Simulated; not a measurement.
# Ir4CeErSn4, r2SCAN: a self-consistent calculation at fixed positions

Program: an electronic-structure code (development build), plane waves with its own PAW datasets. The cell is a crystal's, with a point defect. It was generated, and needn't be a real material.

## Input

Lengths are in Å, energies in eV and positions fractional. Keys for the starting density, mixing and convergence are left out.

```yaml
crystal:
  lattice:
    - [4.543778, -0.123262, 0.113092]
    - [-0.123262, 4.449547, -0.017048]
    - [0.252478, -0.03806, 9.591933]
  atoms:
    - { symbol: Ir, position: [0.068599, 0.477411, 0.640402] }
    - { symbol: Ir, position: [0.467614, 0.977906, 0.386022] }
    - { symbol: Ce, position: [0.026535, 0.489927, 0.266894] }
    - { symbol: Er, position: [0.497704, 0.062356, 0.753466] }
    - { symbol: Sn, position: [0.995303, 0.018116, 0.525022] }
    - { symbol: Sn, position: [0.498878, 0.505296, 0.471175] }
    - { symbol: Ir, position: [0.958791, 0.02357, 0.993625] }
    - { symbol: Ir, position: [0.547495, 0.53372, 0.977793] }
    - { symbol: Sn, position: [0.031725, 0.487526, 0.8761] }
    - { symbol: Sn, position: [0.5143, 0.022595, 0.104754] }
kpoints:
  mp_grid: { grid: [4, 4, 2], shift: [0.0, 0.5, 0.0] }
magnetization:
  spin_polarized: false
scf:
  occupations: { method: fermi_dirac, width: 0.0521 }
  lower_state_search: standard
hamiltonian:
  pseudopotentials: { kind: paw }
  xc: r2scan
basis:
  ecutwfc: 500
```

## Result

- Free energy: -90634.9772 eV per cell, -9063.4977 eV per atom (its zero depends on the PAW datasets)
- Energy extrapolated to zero smearing: -90634.8648 eV per cell
- Valence electrons: 158
- k-points at the start of the run: 16
- Spin: not polarised

Electrons near each atom are the smooth valence density's integral over a sphere (radii in Å: Ir 1.40, Ce 1.40, Er 1.40, Sn 1.40). The spheres may overlap, only waves up to 11 Å⁻¹ are summed, and the values aren't ionic charges.

| Atom | Electrons |
|---|---|
| Ir 1 | 16.62 |
| Ir 2 | 16.51 |
| Ce 3 | 9.30 |
| Er 4 | 20.00 |
| Sn 5 | 12.81 |
| Sn 6 | 12.98 |
| Ir 7 | 16.49 |
| Ir 8 | 16.37 |
| Sn 9 | 13.25 |
| Sn 10 | 12.93 |

Long-wave Fourier components of the smooth valence density, as its integral over the cell times exp(-iG·r), in electrons:

| h k l | d, Å | Re | Im |
|---|---|---|---|
| 0 0 1 | 9.583 | 2.81 | 15.8 |
| 0 0 2 | 4.791 | 23.8 | 8.36 |
| 1 0 0 | 4.534 | -11.3 | -3.42 |
| 0 1 0 | 4.444 | 8.99 | -9.67 |
| 1 0 1 | 4.182 | 3.05 | 20.4 |
| 0 1 -1 | 4.041 | -7.70 | 6.11 |
| 0 1 1 | 4.023 | 8.84 | -6.91 |
| 1 0 -1 | 4.020 | -2.55 | 2.74 |
| 1 0 2 | 3.380 | 4.78 | -2.77 |
| 0 1 -2 | 3.268 | 1.32 | 10.5 |
| 1 -1 0 | 3.264 | -18.0 | 7.34 |
| 0 1 2 | 3.249 | -7.05 | 2.02 |
| 1 0 -2 | 3.213 | 6.15 | 18.3 |
| 0 0 3 | 3.194 | 11.8 | -11.0 |

This state isn't known to be the ground state.
